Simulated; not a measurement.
# Al2Bi2La, PBE: a self-consistent calculation at fixed positions

Program: an electronic-structure code (development build), plane waves with its own PAW datasets. The cell is a known structure type with other elements put in, at an estimated volume. It was generated, and needn't be a real material.

## Input

Lengths are in Å, energies in eV and positions fractional. Keys for the starting density, mixing and convergence are left out.

```yaml
crystal:
  lattice:
    - [0.0, 4.722629, 0.0]
    - [4.722629, 0.0, 0.0]
    - [2.361314, 2.361314, -5.463195]
  atoms:
    - { symbol: Al, position: [0.75, 0.25, 0.5] }
    - { symbol: Al, position: [0.25, 0.75, 0.5] }
    - { symbol: Bi, position: [0.375, 0.375, 0.25] }
    - { symbol: Bi, position: [0.625, 0.625, 0.75] }
    - { symbol: La, position: [0.0, 0.0, 0.0] }
kpoints:
  mp_grid: { grid: [4, 4, 4], shift: [0.0, 0.0, 0.0] }
magnetization:
  spin_polarized: false
scf:
  occupations: { method: fermi_dirac }
  lower_state_search: "off"
hamiltonian:
  pseudopotentials: { kind: paw }
  xc: pbe
basis:
  ecutwfc: 420
```

## Result

- Free energy: -32116.8436 eV per cell, -6423.3687 eV per atom (its zero depends on the PAW datasets)
- Energy extrapolated to zero smearing: -32116.7757 eV per cell
- Valence electrons: 47
- k-points at the start of the run: 13
- Spin: not polarised

Electrons near each atom are the smooth valence density's integral over a sphere (radii in Å: Al 1.40, Bi 1.40, La 1.40). The spheres may overlap, only waves up to 11 Å⁻¹ are summed, and the values aren't ionic charges.

| Atom | Electrons |
|---|---|
| Al 1 | 2.17 |
| Al 2 | 2.17 |
| Bi 3 | 13.14 |
| Bi 4 | 13.14 |
| La 5 | 8.21 |

Long-wave Fourier components of the smooth valence density, as its integral over the cell times exp(-iG·r), in electrons:

| h k l | d, Å | Re | Im |
|---|---|---|---|
| 0 0 1 | 5.463 | 4.01 | 0.00 |
| 0 1 0 | 4.335 | -8.71 | 0.00 |
| 0 1 1 | 4.335 | -8.71 | 0.00 |
| 1 0 0 | 4.335 | -8.71 | 0.00 |
| 1 0 1 | 4.335 | -8.71 | 0.00 |
| 1 -1 0 | 3.339 | 20.8 | 0.00 |
| 1 1 1 | 3.339 | 20.8 | 0.00 |
| 0 1 -1 | 2.884 | 14.4 | 0.00 |
| 1 0 -1 | 2.884 | 14.4 | 0.00 |
| 0 1 2 | 2.884 | 14.4 | 0.00 |
| 1 0 2 | 2.884 | 14.4 | 0.00 |
| 1 -1 1 | 2.849 | 4.34 | 0.00 |
| 1 -1 -1 | 2.849 | 4.34 | 0.00 |
| 1 1 0 | 2.849 | 4.34 | 0.00 |

This state isn't known to be the ground state.
